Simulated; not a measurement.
# NaCl, BLYP: a self-consistent calculation at fixed positions

Program: an electronic-structure code (development build), plane waves with its own PAW datasets. The cell is a known structure type with other elements put in, then strained and with its atoms displaced. It was generated, and needn't be a real material.

## Input

Lengths are in Å, energies in eV and positions fractional. Keys for the starting density, mixing and convergence are left out.

```yaml
crystal:
  lattice:
    - [-0.046797, 2.863826, 2.821502]
    - [2.775756, -0.059863, 2.834568]
    - [2.777477, 2.878613, -0.061584]
  atoms:
    - { symbol: Na, position: [0.103936, 0.093815, 0.879994] }
    - { symbol: Cl, position: [0.494092, 0.483354, 0.540902] }
kpoints:
  mp_grid: { grid: [5, 5, 5], shift: [0.0, 0.5, 0.0] }
magnetization:
  spin_polarized: false
scf:
  occupations: { method: fermi_dirac }
  lower_state_search: "off"
hamiltonian:
  pseudopotentials: { kind: paw }
  xc: blyp
basis:
  ecutwfc: 420
```

## Result

- Free energy: -2577.3042 eV per cell, -1288.6521 eV per atom (its zero depends on the PAW datasets)
- Energy extrapolated to zero smearing: -2577.3042 eV per cell
- Valence electrons: 16
- k-points at the start of the run: 63
- Spin: not polarised

Electrons near each atom are the smooth valence density's integral over a sphere (radii in Å: Na 1.40, Cl 1.28). The spheres may overlap, only waves up to 11 Å⁻¹ are summed, and the values aren't ionic charges.

| Atom | Electrons |
|---|---|
| Na 1 | 8.45 |
| Cl 2 | 6.29 |

Long-wave Fourier components of the smooth valence density, as its integral over the cell times exp(-iG·r), in electrons:

| h k l | d, Å | Re | Im |
|---|---|---|---|
| 0 0 1 | 3.323 | 1.08 | 5.81 |
| 0 1 0 | 3.319 | 1.67 | -4.29 |
| 1 0 0 | 3.302 | 1.41 | -4.37 |
| 1 1 1 | 3.229 | 2.11 | -2.77 |
| 1 0 1 | 2.900 | 9.85 | -0.08 |
| 1 1 0 | 2.858 | 5.37 | -5.68 |
| 0 1 1 | 2.799 | 9.55 | 0.57 |
| 0 1 -1 | 2.063 | 2.65 | -4.76 |
| 1 -1 0 | 2.031 | 6.84 | -0.44 |
| 1 0 -1 | 2.018 | 2.22 | -4.87 |
| 2 1 1 | 2.010 | 3.62 | -4.96 |
| 1 1 2 | 1.998 | 6.43 | 0.90 |
| 1 2 1 | 1.983 | 3.83 | -4.66 |
| 1 -1 1 | 1.758 | 2.94 | 3.31 |

This state isn't known to be the ground state.
